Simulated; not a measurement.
# Na4Tl4, PBE: a self-consistent calculation at fixed positions

Program: an electronic-structure code (development build), plane waves with its own PAW datasets. The cell is a known structure type with other elements put in, then strained and with its atoms displaced. It was generated, and needn't be a real material.

## Input

Lengths are in Å, energies in eV and positions fractional. Keys for the starting density, mixing and convergence are left out.

```yaml
crystal:
  lattice:
    - [3.856937, 5.608348, -0.060552]
    - [3.746781, -5.534945, 0.02182]
    - [0.028066, 0.039774, -5.341989]
  atoms:
    - { symbol: Na, position: [0.355302, 0.629623, 0.762463] }
    - { symbol: Na, position: [0.640105, 0.347315, 0.267369] }
    - { symbol: Tl, position: [0.324491, 0.147538, 0.772763] }
    - { symbol: Tl, position: [0.670742, 0.887868, 0.264031] }
    - { symbol: Tl, position: [0.129744, 0.298538, 0.267076] }
    - { symbol: Tl, position: [0.919617, 0.715674, 0.7377] }
    - { symbol: Na, position: [0.785668, 0.16992, 0.778386] }
    - { symbol: Na, position: [0.158925, 0.792276, 0.247543] }
kpoints:
  mp_grid: { grid: [3, 3, 4], shift: [0.5, 0.0, 0.0] }
magnetization:
  spin_polarized: false
scf:
  occupations: { method: fermi_dirac }
  lower_state_search: "off"
hamiltonian:
  pseudopotentials: { kind: paw }
  xc: pbe
basis:
  ecutwfc: 420
```

## Result

- Free energy: -51722.8990 eV per cell, -6465.3624 eV per atom (its zero depends on the PAW datasets)
- Energy extrapolated to zero smearing: -51722.8330 eV per cell
- Valence electrons: 88
- k-points at the start of the run: 19
- Spin: not polarised

Electrons near each atom are the smooth valence density's integral over a sphere (radii in Å: Na 1.40, Tl 1.40). The spheres may overlap, only waves up to 11 Å⁻¹ are summed, and the values aren't ionic charges.

| Atom | Electrons |
|---|---|
| Na 1 | 8.27 |
| Na 2 | 8.27 |
| Tl 3 | 11.28 |
| Tl 4 | 11.26 |
| Tl 5 | 11.26 |
| Tl 6 | 11.26 |
| Na 7 | 8.30 |
| Na 8 | 8.31 |

Long-wave Fourier components of the smooth valence density, as its integral over the cell times exp(-iG·r), in electrons:

| h k l | d, Å | Re | Im |
|---|---|---|---|
| 1 0 0 | 6.337 | 3.03 | -1.91 |
| 0 1 0 | 6.224 | 5.18 | -1.45 |
| 1 -1 0 | 5.570 | 0.45 | -0.47 |
| 0 0 1 | 5.341 | -0.07 | -0.14 |
| 1 0 1 | 4.118 | 2.19 | -1.63 |
| 0 1 1 | 4.053 | -0.88 | -1.25 |
| 0 1 -1 | 4.053 | 3.56 | -1.26 |
| 1 0 -1 | 4.051 | -4.07 | -1.10 |
| 1 -1 1 | 3.884 | 6.62 | 0.70 |
| 1 -1 -1 | 3.827 | -8.71 | -0.54 |
| 1 1 0 | 3.801 | -1.61 | 9.73 |
| 2 -1 0 | 3.363 | -2.23 | -9.12 |
| 1 -2 0 | 3.312 | -2.06 | 3.47 |
| 2 0 0 | 3.169 | -16.6 | -4.66 |

This state isn't known to be the ground state.
